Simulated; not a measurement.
# Nd2O2Cl2, r2SCAN: a self-consistent calculation at fixed positions

Program: an electronic-structure code (development build), plane waves with its own PAW datasets. The cell is a known structure type with other elements put in, at an estimated volume. It was generated, and needn't be a real material.

## Input

Lengths are in Å, energies in eV and positions fractional. Keys for the starting density, mixing and convergence are left out.

```yaml
crystal:
  lattice:
    - [3.862487, 0.0, 0.0]
    - [0.0, 3.862487, 0.0]
    - [0.0, 0.0, 8.761786]
  atoms:
    - { symbol: Nd, position: [0.0, 0.5, 0.13] }
    - { symbol: Nd, position: [0.5, 0.0, 0.87] }
    - { symbol: O, position: [0.0, 0.0, 0.0] }
    - { symbol: O, position: [0.5, 0.5, 0.0] }
    - { symbol: Cl, position: [0.0, 0.5, 0.67] }
    - { symbol: Cl, position: [0.5, 0.0, 0.33] }
kpoints:
  mp_grid: { grid: [5, 5, 2], shift: [0.0, 0.0, 0.0] }
magnetization:
  spin_polarized: false
scf:
  occupations: { method: fermi_dirac }
  lower_state_search: standard
hamiltonian:
  pseudopotentials: { kind: paw }
  xc: r2scan
basis:
  ecutwfc: 500
```

## Result

- Free energy: -18003.1625 eV per cell, -3000.5271 eV per atom (its zero depends on the PAW datasets)
- Energy extrapolated to zero smearing: -18002.8226 eV per cell
- Valence electrons: 54
- k-points at the start of the run: 26 (the crystal's symmetry wasn't imposed)
- Spin: not polarised

Electrons near each atom are the smooth valence density's integral over a sphere (radii in Å: Nd 1.40, O 0.95, Cl 1.28). The spheres may overlap, only waves up to 11 Å⁻¹ are summed, and the values aren't ionic charges.

| Atom | Electrons |
|---|---|
| Nd 1 | 11.65 |
| Nd 2 | 11.65 |
| O 3 | 5.82 |
| O 4 | 5.82 |
| Cl 5 | 6.19 |
| Cl 6 | 6.19 |

Long-wave Fourier components of the smooth valence density, as its integral over the cell times exp(-iG·r), in electrons:

| h k l | d, Å | Re | Im |
|---|---|---|---|
| 0 0 1 | 8.762 | 22.4 | 0.00 |
| 0 0 2 | 4.381 | 4.20 | 0.00 |
| 0 1 1 | 3.534 | 0.00 | 3.74 |
| 0 1 -1 | 3.534 | 0.00 | -3.74 |
| 1 0 1 | 3.534 | 0.00 | -3.74 |
| 1 0 -1 | 3.534 | 0.00 | 3.74 |
| 0 0 3 | 2.921 | 5.85 | 0.00 |
| 0 1 2 | 2.897 | -0.01 | 18.2 |
| 0 1 -2 | 2.897 | -0.01 | -18.2 |
| 1 0 2 | 2.897 | -0.01 | -18.2 |
| 1 0 -2 | 2.897 | -0.01 | 18.2 |
| 1 1 0 | 2.731 | -9.02 | 0.00 |
| 1 -1 0 | 2.731 | -8.99 | 0.00 |
| 1 1 1 | 2.607 | 3.44 | 0.00 |

This state isn't known to be the ground state.
